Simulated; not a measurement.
# Pb2Pd2O4, r2SCAN +U: a self-consistent calculation at fixed positions

Program: an electronic-structure code (development build), plane waves with its own PAW datasets. The cell is strained, with displaced atoms. It was generated, and needn't be a real material.

## Input

Lengths are in Å, energies in eV and positions fractional. Keys for the starting density, mixing and convergence are left out.

```yaml
crystal:
  lattice:
    - [0.010132, -0.051439, 4.726414]
    - [4.880568, -2.724327, 2.403643]
    - [4.910582, 2.793845, -2.383074]
  atoms:
    - { symbol: Pb, position: [0.996669, 0.790498, 0.244777] }
    - { symbol: Pb, position: [0.999931, 0.259294, 0.748757] }
    - { symbol: Pd, position: [0.459067, 0.975637, 0.492923] }
    - { symbol: Pd, position: [0.537438, 0.493872, 0.007999] }
    - { symbol: O, position: [0.958295, 0.327252, 0.390426] }
    - { symbol: O, position: [0.536127, 0.142195, 0.138148] }
    - { symbol: O, position: [0.021996, 0.650177, 0.632231] }
    - { symbol: O, position: [0.465373, 0.875124, 0.821398] }
kpoints:
  mp_grid: { grid: [5, 4, 4], shift: [0.0, 0.0, 0.0] }
magnetization:
  spin_polarized: true
scf:
  occupations: { method: fermi_dirac, width: 0.0195 }
hamiltonian:
  pseudopotentials: { kind: paw }
  xc: r2scan
  hubbard:
    projectors: all-electron-ortho-atomic
    sites:
      - { species: Pd, l: d, u_eff: 2.53 }
      - { species: O, l: p, u_eff: 0.0 }
    v: [{ species: [Pd, O], l: [d, p], v: 1.36, r_cut: 2.298 }]
basis:
  ecutwfc: 500
```

## Result

- Free energy: -40081.8307 eV per cell, -5010.2288 eV per atom (its zero depends on the PAW datasets)
- Energy extrapolated to zero smearing: -40081.8307 eV per cell
- Valence electrons: 88
- k-points at the start of the run: 42
- Spin: collinear, with every site's spin moment under 0.01 μB

Electrons near each atom are the smooth valence density's integral over a sphere (radii in Å: Pb 1.40, Pd 1.40, O 0.95). The spheres may overlap, only waves up to 11 Å⁻¹ are summed, and the values aren't ionic charges.

| Atom | Electrons |
|---|---|
| Pb 1 | 12.11 |
| Pb 2 | 12.15 |
| Pd 3 | 17.34 |
| Pd 4 | 17.43 |
| O 5 | 5.72 |
| O 6 | 5.72 |
| O 7 | 5.64 |
| O 8 | 5.70 |

Long-wave Fourier components of the smooth valence density, as the integral over the cell of the density times exp(-iG·r), in electrons:

| h k l | d, Å | Re | Im |
|---|---|---|---|
| 0 1 1 | 4.895 | -13.8 | -5.86 |
| 0 0 1 | 4.802 | -1.68 | -0.10 |
| 0 1 0 | 4.743 | 3.29 | 0.56 |
| 1 1 0 | 4.263 | -5.89 | -8.85 |
| 1 0 -1 | 4.248 | -16.0 | 5.38 |
| 1 1 -1 | 3.614 | 6.90 | 9.25 |
| 1 0 0 | 3.536 | -7.68 | 0.52 |
| 1 0 -2 | 2.916 | -33.1 | 0.03 |
| 1 2 0 | 2.899 | -36.6 | -1.39 |
| 1 1 1 | 2.884 | 35.9 | 0.43 |
| 1 -1 -1 | 2.849 | 36.2 | 0.17 |
| 0 1 2 | 2.820 | -2.16 | 1.33 |
| 0 2 1 | 2.784 | 3.31 | -3.79 |
| 0 1 -1 | 2.733 | -18.6 | -0.19 |

This state isn't known to be the ground state.
